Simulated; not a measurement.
# As2, r2SCAN: a self-consistent calculation at fixed positions

Program: an electronic-structure code (development build), plane waves with its own PAW datasets. The system is an isolated atom, molecule or cluster in a periodic box.

## Input

Lengths are in Å, energies in eV and positions fractional. Keys for the starting density, mixing and convergence are left out.

```yaml
crystal:
  lattice:
    - [11.384143, 0.0, 0.0]
    - [0.0, 9.873831, 0.0]
    - [0.0, 0.0, 12.850278]
  atoms:
    - { symbol: As, position: [0.423222, 0.349892, 0.064437] }
    - { symbol: As, position: [0.324555, 0.426864, 0.947272] }
kpoints:
  mp_grid: { grid: [1, 1, 1], shift: [0.0, 0.0, 0.0] }
magnetization:
  spin_polarized: false
scf:
  occupations: { method: fermi_dirac }
  lower_state_search: "off"
hamiltonian:
  pseudopotentials: { kind: paw }
  xc: r2scan
basis:
  ecutwfc: 500
```

## Result

- Free energy: -9727.2178 eV per cell, -4863.6089 eV per atom (its zero depends on the PAW datasets)
- Energy extrapolated to zero smearing: -9727.2178 eV per cell
- Valence electrons: 30
- k-points at the start of the run: 1
- Spin: not polarised

Electrons near each atom are the smooth valence density's integral over a sphere (radii in Å: As 1.40). The spheres may overlap, only waves up to 11 Å⁻¹ are summed, and the values aren't ionic charges.

| Atom | Electrons |
|---|---|
| As 1 | 14.16 |
| As 2 | 14.16 |

Long-wave Fourier components of the smooth valence density, as its integral over the cell times exp(-iG·r), in electrons:

| h k l | d, Å | Re | Im |
|---|---|---|---|
| 0 0 1 | 12.850 | 27.2 | -1.00 |
| 1 0 0 | 11.384 | -19.4 | -19.6 |
| 0 1 0 | 9.874 | -21.3 | -18.0 |
| 1 0 1 | 8.521 | -16.0 | -15.1 |
| 1 0 -1 | 8.521 | -19.0 | -20.8 |
| 0 1 1 | 7.830 | -21.8 | -17.1 |
| 0 1 -1 | 7.830 | -16.9 | -15.4 |
| 1 1 0 | 7.459 | 2.13 | 27.6 |
| 1 -1 0 | 7.459 | 23.5 | 2.15 |
| 1 1 1 | 6.451 | 2.79 | 24.4 |
| 1 1 -1 | 6.451 | 1.04 | 25.8 |
| 1 -1 1 | 6.451 | 16.4 | 0.89 |
| 1 -1 -1 | 6.451 | 26.4 | 3.39 |
| 0 0 2 | 6.425 | 20.0 | -1.47 |

This state isn't known to be the ground state.
